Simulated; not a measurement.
# BiAlF4, r2SCAN: a self-consistent calculation at fixed positions

Program: an electronic-structure code (development build), plane waves with its own PAW datasets. The cell is a known structure type with other elements put in, at an estimated volume. It was generated, and needn't be a real material.

## Input

Lengths are in Å, energies in eV and positions fractional. Keys for the starting density, mixing and convergence are left out.

```yaml
crystal:
  lattice:
    - [3.691336, 0.0, 0.0]
    - [0.0, 3.691336, 0.0]
    - [0.0, 0.0, 6.495225]
  atoms:
    - { symbol: Bi, position: [0.5, 0.5, 0.5] }
    - { symbol: Al, position: [0.0, 0.0, 0.0] }
    - { symbol: F, position: [0.5, 0.0, 0.0] }
    - { symbol: F, position: [0.0, 0.5, 0.0] }
    - { symbol: F, position: [0.0, 0.0, 0.2728] }
    - { symbol: F, position: [0.0, 0.0, 0.7272] }
kpoints:
  mp_grid: { grid: [5, 5, 3], shift: [0.0, 0.0, 0.0] }
magnetization:
  spin_polarized: false
scf:
  occupations: { method: gaussian, width: 0.14 }
  lower_state_search: "off"
hamiltonian:
  pseudopotentials: { kind: paw }
  xc: r2scan
basis:
  ecutwfc: 500
```

## Result

- Free energy: -16195.7400 eV per cell, -2699.2900 eV per atom (its zero depends on the PAW datasets)
- Energy extrapolated to zero smearing: -16195.7340 eV per cell
- Valence electrons: 46
- k-points at the start of the run: 12
- Spin: not polarised

Electrons near each atom are the smooth valence density's integral over a sphere (radii in Å: Bi 1.40, Al 1.40, F 0.96). The spheres may overlap, only waves up to 11 Å⁻¹ are summed, and the values aren't ionic charges.

| Atom | Electrons |
|---|---|
| Bi 1 | 12.47 |
| Al 2 | 4.44 |
| F 3 | 6.83 |
| F 4 | 6.83 |
| F 5 | 6.77 |
| F 6 | 6.77 |

Long-wave Fourier components of the smooth valence density, as its integral over the cell times exp(-iG·r), in electrons:

| h k l | d, Å | Re | Im |
|---|---|---|---|
| 0 0 1 | 6.495 | 0.73 | 0.00 |
| 0 1 0 | 3.691 | 3.51 | 0.00 |
| 1 0 0 | 3.691 | 3.51 | 0.00 |
| 0 0 2 | 3.248 | 9.57 | 0.00 |
| 0 1 1 | 3.209 | 7.19 | 0.00 |
| 0 1 -1 | 3.209 | 7.19 | 0.00 |
| 1 0 1 | 3.209 | 7.19 | 0.00 |
| 1 0 -1 | 3.209 | 7.19 | 0.00 |
| 1 1 0 | 2.610 | 6.69 | 0.00 |
| 1 -1 0 | 2.610 | 6.69 | 0.00 |
| 0 1 2 | 2.438 | -15.4 | 0.00 |
| 0 1 -2 | 2.438 | -15.4 | 0.00 |
| 1 0 2 | 2.438 | -15.4 | 0.00 |
| 1 0 -2 | 2.438 | -15.4 | 0.00 |

This state isn't known to be the ground state.
